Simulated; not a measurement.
# Sc2In2Ag4, r2SCAN: a self-consistent calculation at fixed positions

Program: an electronic-structure code (development build), plane waves with its own PAW datasets. The cell is strained, with displaced atoms. It was generated, and needn't be a real material.

## Input

Lengths are in Å, energies in eV and positions fractional. Keys for the starting density, mixing and convergence are left out.

```yaml
crystal:
  lattice:
    - [-6.580918, 3.380176, 3.296846]
    - [3.285692, -0.013923, 3.301234]
    - [3.276131, 3.355882, -0.004362]
  atoms:
    - { symbol: Sc, position: [0.269112, 0.791379, 0.747187] }
    - { symbol: Sc, position: [0.745938, 0.25727, 0.239586] }
    - { symbol: In, position: [0.966546, 0.009524, 0.967375] }
    - { symbol: In, position: [0.507075, 0.508389, 0.500755] }
    - { symbol: Ag, position: [0.11667, 0.35537, 0.390888] }
    - { symbol: Ag, position: [0.638076, 0.860089, 0.915787] }
    - { symbol: Ag, position: [0.368863, 0.097028, 0.149072] }
    - { symbol: Ag, position: [0.863513, 0.61354, 0.615648] }
kpoints:
  mp_grid: { grid: [3, 5, 5], shift: [0.5, 0.0, 0.0] }
magnetization:
  spin_polarized: false
scf:
  occupations: { method: fermi_dirac }
  lower_state_search: "off"
hamiltonian:
  pseudopotentials: { kind: paw }
  xc: r2scan
basis:
  ecutwfc: 500
```

## Result

- Free energy: -45922.4855 eV per cell, -5740.3107 eV per atom (its zero depends on the PAW datasets)
- Energy extrapolated to zero smearing: -45922.4368 eV per cell
- Valence electrons: 124
- k-points at the start of the run: 38
- Spin: not polarised

Electrons near each atom are the smooth valence density's integral over a sphere (radii in Å: Sc 1.40, In 1.40, Ag 1.40). The spheres may overlap, only waves up to 11 Å⁻¹ are summed, and the values aren't ionic charges.

| Atom | Electrons |
|---|---|
| Sc 1 | 9.51 |
| Sc 2 | 9.60 |
| In 3 | 11.67 |
| In 4 | 11.63 |
| Ag 5 | 18.19 |
| Ag 6 | 18.37 |
| Ag 7 | 18.25 |
| Ag 8 | 18.29 |

Long-wave Fourier components of the smooth valence density, as the integral over the cell of the density times exp(-iG·r), in electrons:

| h k l | d, Å | Re | Im |
|---|---|---|---|
| 1 0 0 | 7.668 | -0.42 | 5.10 |
| 0 0 1 | 4.039 | -0.83 | -2.11 |
| 0 1 0 | 3.991 | 2.93 | 0.58 |
| 1 -1 -1 | 3.966 | -0.72 | 1.64 |
| 1 -1 0 | 3.841 | 4.54 | 0.77 |
| 2 0 0 | 3.834 | -1.53 | 4.43 |
| 1 0 -1 | 3.826 | 1.45 | 0.92 |
| 0 1 1 | 3.819 | 7.57 | 2.39 |
| 1 0 1 | 3.365 | -23.9 | 7.83 |
| 1 1 0 | 3.301 | -24.0 | -9.61 |
| 2 -1 -1 | 3.286 | -24.2 | 0.23 |
| 2 -1 0 | 3.059 | -0.65 | 7.84 |
| 1 1 1 | 3.050 | 0.57 | 7.58 |
| 2 0 -1 | 3.024 | -0.84 | 1.42 |

This state isn't known to be the ground state.
